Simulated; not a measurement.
# CrK2F6, PBE +U: a self-consistent calculation at fixed positions

Program: an electronic-structure code (development build), plane waves with its own PAW datasets. The cell is a known structure type with other elements put in, at an estimated volume. It was generated, and needn't be a real material.

## Input

Lengths are in Å, energies in eV and positions fractional. Keys for the starting density, mixing and convergence are left out.

```yaml
crystal:
  lattice:
    - [0.0, 4.10195278, 4.10195278]
    - [4.10195278, 0.0, 4.10195278]
    - [4.10195278, 4.10195278, 0.0]
  atoms:
    - { symbol: Cr, position: [0.0, 0.0, 0.0], spin: 2.0 }
    - { symbol: K, position: [0.25, 0.25, 0.25] }
    - { symbol: K, position: [0.75, 0.75, 0.75] }
    - { symbol: F, position: [0.774874838, 0.225125162, 0.225125162] }
    - { symbol: F, position: [0.225125162, 0.774874838, 0.774874838] }
    - { symbol: F, position: [0.225125162, 0.774874838, 0.225125162] }
    - { symbol: F, position: [0.774874838, 0.225125162, 0.774874838] }
    - { symbol: F, position: [0.225125162, 0.225125162, 0.774874838] }
    - { symbol: F, position: [0.774874838, 0.774874838, 0.225125162] }
kpoints:
  mp_grid: { grid: [4, 4, 4], shift: [0.0, 0.0, 0.0] }
magnetization:
  spin_polarized: true
scf:
  occupations: { method: fermi_dirac }
hamiltonian:
  pseudopotentials: { kind: paw }
  xc: pbe
  hubbard:
    projectors: all-electron-ortho-atomic
    sites: [{ species: Cr, l: d, u_eff: 2.93 }]
basis:
  ecutwfc: 420
```

## Result

- Free energy: -11309.2332 eV per cell, -1256.5815 eV per atom (its zero depends on the PAW datasets)
- Energy extrapolated to zero smearing: -11309.2322 eV per cell
- Valence electrons: 74
- k-points at the start of the run: 36 (the crystal's symmetry wasn't imposed)
- Spin: collinear
- Total spin moment of the cell: about 2.0 μB

Electrons near each atom are the smooth valence density's integral over a sphere (radii in Å: Cr 1.40, K 1.40, F 0.96). The spheres may overlap, only waves up to 11 Å⁻¹ are summed, and the values aren't ionic charges. The spin moments are the program's own, from other spheres that don't overlap.

| Atom | Electrons | Spin moment, μB |
|---|---|---|
| Cr 1 | 15.00 | 1.64 |
| K 2 | 7.81 | 0.00 |
| K 3 | 7.81 | 0.00 |
| F 4 | 6.71 | 0.00 |
| F 5 | 6.71 | 0.00 |
| F 6 | 6.71 | 0.00 |
| F 7 | 6.71 | 0.00 |
| F 8 | 6.71 | 0.00 |
| F 9 | 6.71 | 0.00 |

Eigenvalues of the Hubbard occupation matrices (spin up; spin down):

- Cr 1 3d: 0.28 0.35 0.35 0.97 0.97; 0.15 0.15 0.19 0.29 0.29

Long-wave Fourier components of the smooth valence density, as its integral over the cell times exp(-iG·r), in electrons:

| h k l | d, Å | Re | Im |
|---|---|---|---|
| 0 0 1 | 4.737 | 17.2 | 0.00 |
| 0 1 0 | 4.737 | 17.2 | 0.00 |
| 1 0 0 | 4.737 | 17.2 | 0.00 |
| 1 1 1 | 4.737 | 17.2 | 0.00 |
| 0 1 1 | 4.102 | 11.1 | 0.00 |
| 1 0 1 | 4.102 | 11.1 | 0.00 |
| 1 1 0 | 4.102 | 11.1 | 0.00 |
| 1 2 1 | 2.901 | 8.94 | 0.00 |
| 2 1 1 | 2.901 | 8.94 | 0.00 |
| 0 1 -1 | 2.901 | 9.02 | 0.00 |
| 1 0 -1 | 2.901 | 9.02 | 0.00 |
| 1 1 2 | 2.901 | 9.02 | 0.00 |
| 1 -1 0 | 2.901 | 8.94 | 0.00 |
| 0 1 2 | 2.474 | 6.61 | 0.00 |

This state isn't known to be the ground state.
